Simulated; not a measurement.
# FeMg15S16, r2SCAN: a self-consistent calculation at fixed positions

Program: an electronic-structure code (development build), plane waves with its own PAW datasets. The cell is a crystal's, with a point defect. It was generated, and needn't be a real material.

## Input

Lengths are in Å, energies in eV and positions fractional. Keys for the starting density, mixing and convergence are left out.

```yaml
crystal:
  lattice:
    - [-5.26621184, 5.26621184, 5.26621184]
    - [5.26621184, -5.26621184, 5.26621184]
    - [5.26621184, 5.26621184, -5.26621184]
  atoms:
    - { symbol: Fe, position: [0.0, 0.0, 0.0], spin: 5.0 }
    - { symbol: Mg, position: [0.0, 0.25, 0.75] }
    - { symbol: Mg, position: [0.0, 0.5, 0.5] }
    - { symbol: Mg, position: [0.0, 0.75, 0.25] }
    - { symbol: Mg, position: [0.25, 0.0, 0.75] }
    - { symbol: Mg, position: [0.25, 0.25, 0.5] }
    - { symbol: Mg, position: [0.25, 0.5, 0.25] }
    - { symbol: Mg, position: [0.25, 0.75, 0.0] }
    - { symbol: Mg, position: [0.5, 0.0, 0.5] }
    - { symbol: Mg, position: [0.5, 0.25, 0.25] }
    - { symbol: Mg, position: [0.5, 0.5, 0.0] }
    - { symbol: Mg, position: [0.5, 0.75, 0.75] }
    - { symbol: Mg, position: [0.75, 0.0, 0.25] }
    - { symbol: Mg, position: [0.75, 0.25, 0.0] }
    - { symbol: Mg, position: [0.75, 0.5, 0.75] }
    - { symbol: Mg, position: [0.75, 0.75, 0.5] }
    - { symbol: S, position: [0.5, 0.5, 0.5] }
    - { symbol: S, position: [0.5, 0.75, 0.25] }
    - { symbol: S, position: [0.5, 0.0, 0.0] }
    - { symbol: S, position: [0.5, 0.25, 0.75] }
    - { symbol: S, position: [0.75, 0.5, 0.25] }
    - { symbol: S, position: [0.745858497, 0.745858497, 0.0] }
    - { symbol: S, position: [0.745858497, 0.0, 0.745858497] }
    - { symbol: S, position: [0.75, 0.25, 0.5] }
    - { symbol: S, position: [0.0, 0.5, 0.0] }
    - { symbol: S, position: [0.0, 0.745858497, 0.745858497] }
    - { symbol: S, position: [0.0, 0.0, 0.5] }
    - { symbol: S, position: [0.0, 0.254141503, 0.254141503] }
    - { symbol: S, position: [0.25, 0.5, 0.75] }
    - { symbol: S, position: [0.25, 0.75, 0.5] }
    - { symbol: S, position: [0.254141503, 0.0, 0.254141503] }
    - { symbol: S, position: [0.254141503, 0.254141503, 0.0] }
kpoints:
  mp_grid: { grid: [3, 3, 3], shift: [0.5, 0.5, 0.5] }
magnetization:
  spin_polarized: true
scf:
  occupations: { method: fermi_dirac, width: 0.0425 }
hamiltonian:
  pseudopotentials: { kind: paw }
  xc: r2scan
basis:
  ecutwfc: 500
total_charge: 1
```

## Result

- Free energy: -47932.0950 eV per cell, -1497.8780 eV per atom (its zero depends on the PAW datasets)
- Energy extrapolated to zero smearing: -47932.0949 eV per cell
- Valence electrons: 261
- k-points at the start of the run: 4
- Spin: collinear

Electrons near each atom are the smooth valence density's integral over a sphere (radii in Å: Fe 1.40, Mg 1.40, S 1.32). The spheres may overlap, only waves up to 11 Å⁻¹ are summed, and the values aren't ionic charges. The spin moments are the program's own, from other spheres that don't overlap.

| Atom | Electrons | Spin moment, μB |
|---|---|---|
| Fe 1 | 14.70 | 3.93 |
| Mg 2 | 8.89 | 0.00 |
| Mg 3 | 8.92 | 0.01 |
| Mg 4 | 8.89 | 0.00 |
| Mg 5 | 8.89 | 0.00 |
| Mg 6 | 8.89 | 0.00 |
| Mg 7 | 8.89 | 0.00 |
| Mg 8 | 8.89 | 0.00 |
| Mg 9 | 8.92 | 0.01 |
| Mg 10 | 8.89 | 0.00 |
| Mg 11 | 8.92 | 0.01 |
| Mg 12 | 8.89 | 0.00 |
| Mg 13 | 8.89 | 0.00 |
| Mg 14 | 8.89 | 0.00 |
| Mg 15 | 8.89 | 0.00 |
| Mg 16 | 8.89 | 0.00 |
| S 17 | 5.46 | 0.01 |
| S 18 | 5.46 | 0.02 |
| S 19 | 5.46 | 0.01 |
| S 20 | 5.46 | 0.02 |
| S 21 | 5.46 | 0.02 |
| S 22 | 5.42 | 0.10 |
| S 23 | 5.42 | 0.10 |
| S 24 | 5.46 | 0.02 |
| S 25 | 5.46 | 0.01 |
| S 26 | 5.42 | 0.10 |
| S 27 | 5.46 | 0.01 |
| S 28 | 5.42 | 0.10 |
| S 29 | 5.46 | 0.02 |
| S 30 | 5.46 | 0.02 |
| S 31 | 5.42 | 0.10 |
| S 32 | 5.42 | 0.10 |

Long-wave Fourier components of the smooth valence density, as its integral over the cell times exp(-iG·r), in electrons:

| h k l | d, Å | Re | Im |
|---|---|---|---|
| 0 0 1 | 7.447 | 5.02 | 0.00 |
| 0 1 0 | 7.447 | 5.02 | 0.00 |
| 0 1 -1 | 7.447 | 5.02 | 0.00 |
| 1 0 0 | 7.447 | 5.02 | 0.00 |
| 1 0 -1 | 7.447 | 5.02 | 0.00 |
| 1 -1 0 | 7.447 | 5.02 | 0.00 |
| 1 1 -1 | 5.266 | 5.20 | 0.00 |
| 1 -1 1 | 5.266 | 5.20 | 0.00 |
| 1 -1 -1 | 5.266 | 5.20 | 0.00 |
| 0 1 1 | 4.300 | 4.67 | 0.00 |
| 0 1 -2 | 4.300 | 4.67 | 0.00 |
| 0 2 -1 | 4.300 | 4.67 | 0.00 |
| 1 0 1 | 4.300 | 4.67 | 0.00 |
| 1 0 -2 | 4.300 | 4.67 | 0.00 |

This state isn't known to be the ground state.
